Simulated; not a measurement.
# Se2O6S2, PBE: a self-consistent calculation at fixed positions

Program: an electronic-structure code (development build), plane waves with its own PAW datasets. The cell is a known structure type with other elements put in, at an estimated volume. It was generated, and needn't be a real material.

## Input

Lengths are in Å, energies in eV and positions fractional. Keys for the starting density, mixing and convergence are left out.

```yaml
crystal:
  lattice:
    - [4.980128, 0.0, 4.011691]
    - [0.0, 5.28884, 0.0]
    - [-1.688829, 0.0, 4.011691]
  atoms:
    - { symbol: Se, position: [0.3381, 0.75, 0.5866] }
    - { symbol: Se, position: [0.6619, 0.25, 0.4134] }
    - { symbol: O, position: [0.8283, 0.0297, 0.3036] }
    - { symbol: O, position: [0.1717, 0.5297, 0.6964] }
    - { symbol: O, position: [0.1717, 0.9703, 0.6964] }
    - { symbol: O, position: [0.8283, 0.4703, 0.3036] }
    - { symbol: S, position: [0.1979, 0.25, 0.1402] }
    - { symbol: S, position: [0.8021, 0.75, 0.8598] }
    - { symbol: O, position: [0.6221, 0.25, 0.8169] }
    - { symbol: O, position: [0.3779, 0.75, 0.1831] }
kpoints:
  mp_grid: { grid: [3, 4, 4], shift: [0.0, 0.5, 0.5] }
magnetization:
  spin_polarized: false
scf:
  occupations: { method: fermi_dirac, width: 0.0544 }
  lower_state_search: "off"
hamiltonian:
  pseudopotentials: { kind: paw }
  xc: pbe
total_charge: -2
basis:
  ecutwfc: 420
```

## Result

- Free energy: -16114.3278 eV per cell, -1611.4328 eV per atom (its zero depends on the PAW datasets)
- Energy extrapolated to zero smearing: -16114.2648 eV per cell
- Valence electrons: 82
- k-points at the start of the run: 12
- Spin: not polarised

Electrons near each atom are the smooth valence density's integral over a sphere (radii in Å: Se 1.40, O 0.95, S 1.32). The spheres may overlap, only waves up to 11 Å⁻¹ are summed, and the values aren't ionic charges.

| Atom | Electrons |
|---|---|
| Se 1 | 18.14 |
| Se 2 | 18.14 |
| O 3 | 5.90 |
| O 4 | 5.90 |
| O 5 | 5.90 |
| O 6 | 5.90 |
| S 7 | 4.90 |
| S 8 | 4.90 |
| O 9 | 5.72 |
| O 10 | 5.72 |

Long-wave Fourier components of the smooth valence density, as its integral over the cell times exp(-iG·r), in electrons:

| h k l | d, Å | Re | Im |
|---|---|---|---|
| 1 0 0 | 6.146 | -9.26 | 0.00 |
| 0 0 1 | 4.184 | -19.2 | 0.00 |
| 1 0 1 | 4.012 | 22.3 | 0.00 |
| 1 1 0 | 4.009 | 24.4 | 0.00 |
| 1 -1 0 | 4.009 | -24.4 | 0.00 |
| 0 1 1 | 3.281 | -10.9 | 0.00 |
| 0 1 -1 | 3.281 | 10.9 | 0.00 |
| 1 1 1 | 3.196 | -20.6 | 0.00 |
| 1 -1 1 | 3.196 | 20.6 | 0.00 |
| 1 0 -1 | 3.085 | -9.52 | 0.00 |
| 2 0 0 | 3.073 | -23.4 | 0.00 |
| 2 0 1 | 2.886 | 18.6 | 0.00 |
| 1 1 -1 | 2.665 | -13.0 | 0.00 |
| 1 -1 -1 | 2.665 | 13.0 | 0.00 |

This state isn't known to be the ground state.
